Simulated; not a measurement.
# Se4Cm2, a composed functional: a self-consistent calculation at fixed positions

Program: an electronic-structure code (development build), plane waves with its own PAW datasets. The cell is disordered. It was generated, and needn't be a real material.

## Input

Lengths are in Å, energies in eV and positions fractional. Keys for the starting density, mixing and convergence are left out.

```yaml
crystal:
  lattice:
    - [5.153201, -0.197666, -0.354461]
    - [0.206415, 5.087139, -0.064558]
    - [0.043223, -0.308522, 6.049718]
  atoms:
    - { symbol: Se, position: [0.099283, 0.171342, 0.228657] }
    - { symbol: Se, position: [0.028348, 0.721765, 0.448581] }
    - { symbol: Se, position: [0.458215, 0.420969, 0.521704] }
    - { symbol: Se, position: [0.53487, 0.912882, 0.394974] }
    - { symbol: Cm, position: [0.479341, 0.85845, 0.893164] }
    - { symbol: Cm, position: [0.969738, 0.243191, 0.735115] }
kpoints:
  mp_grid: { grid: [4, 4, 3], shift: [0.0, 0.0, 0.0] }
magnetization:
  spin_polarized: false
scf:
  occupations: { method: fermi_dirac, width: 0.1057 }
  lower_state_search: "off"
hamiltonian:
  pseudopotentials: { kind: paw }
  xc: { exchange: { slater: 0.89, rpw86: 0.11 }, correlation: pbe }
total_charge: 1
basis:
  ecutwfc: 420
```

## Result

- Free energy: -52929.5432 eV per cell, -8821.5905 eV per atom (its zero depends on the PAW datasets)
- Energy extrapolated to zero smearing: -52928.7962 eV per cell
- Valence electrons: 99
- k-points at the start of the run: 26
- Spin: not polarised

Electrons near each atom are the smooth valence density's integral over a sphere (radii in Å: Se 1.40, Cm 1.40). The spheres may overlap, only waves up to 11 Å⁻¹ are summed, and the values aren't ionic charges.

| Atom | Electrons |
|---|---|
| Se 1 | 14.78 |
| Se 2 | 14.78 |
| Se 3 | 14.89 |
| Se 4 | 14.86 |
| Cm 5 | 15.32 |
| Cm 6 | 15.35 |

Long-wave Fourier components of the smooth valence density, as its integral over the cell times exp(-iG·r), in electrons:

| h k l | d, Å | Re | Im |
|---|---|---|---|
| 0 0 1 | 6.035 | -26.9 | -1.42 |
| 1 0 0 | 5.160 | -2.06 | -10.2 |
| 0 1 0 | 5.082 | 13.1 | -1.16 |
| 1 0 -1 | 4.042 | 7.97 | 4.54 |
| 0 1 -1 | 4.014 | 7.48 | 3.98 |
| 1 0 1 | 3.812 | -6.04 | -3.13 |
| 0 1 1 | 3.772 | 14.8 | -11.8 |
| 1 -1 0 | 3.622 | -0.15 | 18.5 |
| 1 1 0 | 3.619 | -7.46 | -16.2 |
| 1 1 -1 | 3.230 | -8.93 | -31.0 |
| 1 -1 1 | 3.110 | -12.3 | 3.22 |
| 1 -1 -1 | 3.101 | 2.62 | 19.5 |
| 0 0 2 | 3.018 | 3.84 | 18.5 |
| 1 1 1 | 2.992 | -0.01 | -13.9 |

This state isn't known to be the ground state.
